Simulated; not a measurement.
# Sb8CoNiHo2, a composed functional: a self-consistent calculation at fixed positions

Program: an electronic-structure code (development build), plane waves with its own PAW datasets. The cell is a crystal's, with a point defect. It was generated, and needn't be a real material.

## Input

Lengths are in Å, energies in eV and positions fractional. Keys for the starting density, mixing and convergence are left out.

```yaml
crystal:
  lattice:
    - [4.415433, -0.016848, -0.00865]
    - [2.239227, -8.268587, -0.021481]
    - [0.013968, -0.014814, -7.152833]
  atoms:
    - { symbol: Sb, position: [0.501165, 0.014612, 0.998166] }
    - { symbol: Sb, position: [0.500178, 0.986725, 0.494354] }
    - { symbol: Sb, position: [0.35765, 0.361258, 0.963149] }
    - { symbol: Sb, position: [0.688748, 0.620718, 0.435374] }
    - { symbol: Sb, position: [0.6595, 0.65797, 0.093004] }
    - { symbol: Sb, position: [0.271886, 0.387197, 0.557938] }
    - { symbol: Co, position: [0.761968, 0.430744, 0.716697] }
    - { symbol: Ni, position: [0.195518, 0.553869, 0.2616] }
    - { symbol: Ho, position: [0.118074, 0.776035, 0.76022] }
    - { symbol: Ho, position: [0.922888, 0.221262, 0.242088] }
    - { symbol: Sb, position: [0.866487, 0.143288, 0.755976] }
    - { symbol: Sb, position: [0.089661, 0.869825, 0.263311] }
kpoints:
  mp_grid: { grid: [4, 2, 3], shift: [0.0, 0.5, 0.5] }
magnetization:
  spin_polarized: false
scf:
  occupations: { method: fermi_dirac }
  lower_state_search: "off"
hamiltonian:
  pseudopotentials: { kind: paw }
  xc: { exchange: rpw86, correlation: pbe }
basis:
  ecutwfc: 420
```

## Result

- Free energy: -86061.6659 eV per cell, -7171.8055 eV per atom (its zero depends on the PAW datasets)
- Energy extrapolated to zero smearing: -86060.9547 eV per cell
- Valence electrons: 197
- k-points at the start of the run: 12
- Spin: not polarised

Electrons near each atom are the smooth valence density's integral over a sphere (radii in Å: Sb 1.40, Co 1.39, Ni 1.38, Ho 1.40). The spheres may overlap, only waves up to 11 Å⁻¹ are summed, and the values aren't ionic charges.

| Atom | Electrons |
|---|---|
| Sb 1 | 13.27 |
| Sb 2 | 13.22 |
| Sb 3 | 13.27 |
| Sb 4 | 13.48 |
| Sb 5 | 13.39 |
| Sb 6 | 13.34 |
| Co 7 | 16.97 |
| Ni 8 | 17.97 |
| Ho 9 | 18.96 |
| Ho 10 | 19.03 |
| Sb 11 | 13.32 |
| Sb 12 | 13.32 |

Long-wave Fourier components of the smooth valence density, as its integral over the cell times exp(-iG·r), in electrons:

| h k l | d, Å | Re | Im |
|---|---|---|---|
| 0 1 0 | 8.260 | -15.8 | -0.46 |
| 0 0 1 | 7.153 | -3.62 | -6.44 |
| 0 1 1 | 5.418 | 17.2 | -0.45 |
| 0 1 -1 | 5.396 | -2.00 | -5.48 |
| 1 1 0 | 4.274 | 10.8 | 1.20 |
| 1 0 0 | 4.258 | 8.66 | -1.18 |
| 0 2 0 | 4.130 | 5.42 | 1.61 |
| 1 1 1 | 3.677 | -2.07 | 15.4 |
| 1 0 1 | 3.663 | -14.9 | -6.33 |
| 1 1 -1 | 3.661 | 7.99 | -3.45 |
| 1 0 -1 | 3.654 | 3.57 | 4.06 |
| 0 2 1 | 3.583 | -36.1 | -6.98 |
| 0 0 2 | 3.576 | -29.5 | -3.87 |
| 0 2 -1 | 3.570 | 13.3 | -1.71 |

This state isn't known to be the ground state.
